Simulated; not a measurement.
# Pr2Ir4, r2SCAN: a self-consistent calculation at fixed positions

Program: an electronic-structure code (development build), plane waves with its own PAW datasets. The cell is a known structure type with other elements put in, at an estimated volume. It was generated, and needn't be a real material.

## Input

Lengths are in Å, energies in eV and positions fractional. Keys for the starting density, mixing and convergence are left out.

```yaml
crystal:
  lattice:
    - [0.0, 3.917549, 3.917549]
    - [3.917549, 0.0, 3.917549]
    - [3.917549, 3.917549, 0.0]
  atoms:
    - { symbol: Pr, position: [0.0, 0.0, 0.0] }
    - { symbol: Pr, position: [0.25, 0.25, 0.25] }
    - { symbol: Ir, position: [0.625, 0.625, 0.625] }
    - { symbol: Ir, position: [0.125, 0.625, 0.625] }
    - { symbol: Ir, position: [0.625, 0.625, 0.125] }
    - { symbol: Ir, position: [0.625, 0.125, 0.625] }
kpoints:
  mp_grid: { grid: [4, 4, 4], shift: [0.0, 0.0, 0.0] }
magnetization:
  spin_polarized: false
scf:
  occupations: { method: gaussian, width: 0.2765 }
  lower_state_search: standard
hamiltonian:
  pseudopotentials: { kind: paw }
  xc: r2scan
basis:
  ecutwfc: 500
```

## Result

- Free energy: -61694.3585 eV per cell, -10282.3931 eV per atom (its zero depends on the PAW datasets)
- Energy extrapolated to zero smearing: -61693.9863 eV per cell
- Valence electrons: 94
- k-points at the start of the run: 8
- Spin: not polarised

Electrons near each atom are the smooth valence density's integral over a sphere (radii in Å: Pr 1.40, Ir 1.40). The spheres may overlap, only waves up to 11 Å⁻¹ are summed, and the values aren't ionic charges.

| Atom | Electrons |
|---|---|
| Pr 1 | 10.41 |
| Pr 2 | 10.41 |
| Ir 3 | 15.95 |
| Ir 4 | 15.95 |
| Ir 5 | 15.95 |
| Ir 6 | 15.95 |

Long-wave Fourier components of the smooth valence density, as its integral over the cell times exp(-iG·r), in electrons:

| h k l | d, Å | Re | Im |
|---|---|---|---|
| 0 0 1 | 4.524 | -10.2 | 10.2 |
| 0 1 0 | 4.524 | -10.2 | 10.2 |
| 1 0 0 | 4.524 | -10.2 | 10.2 |
| 1 1 1 | 4.524 | -10.2 | -10.2 |
| 0 1 -1 | 2.770 | 9.62 | 0.00 |
| 1 0 -1 | 2.770 | 9.62 | 0.00 |
| 1 1 2 | 2.770 | 9.62 | 0.00 |
| 1 -1 0 | 2.770 | 9.62 | 0.00 |
| 1 2 1 | 2.770 | 9.62 | 0.00 |
| 2 1 1 | 2.770 | 9.62 | 0.00 |
| 0 1 2 | 2.362 | 14.3 | 14.3 |
| 0 2 1 | 2.362 | 14.3 | 14.3 |
| 1 0 2 | 2.362 | 14.3 | 14.3 |
| 1 1 -1 | 2.362 | 14.3 | -14.3 |

This state isn't known to be the ground state.
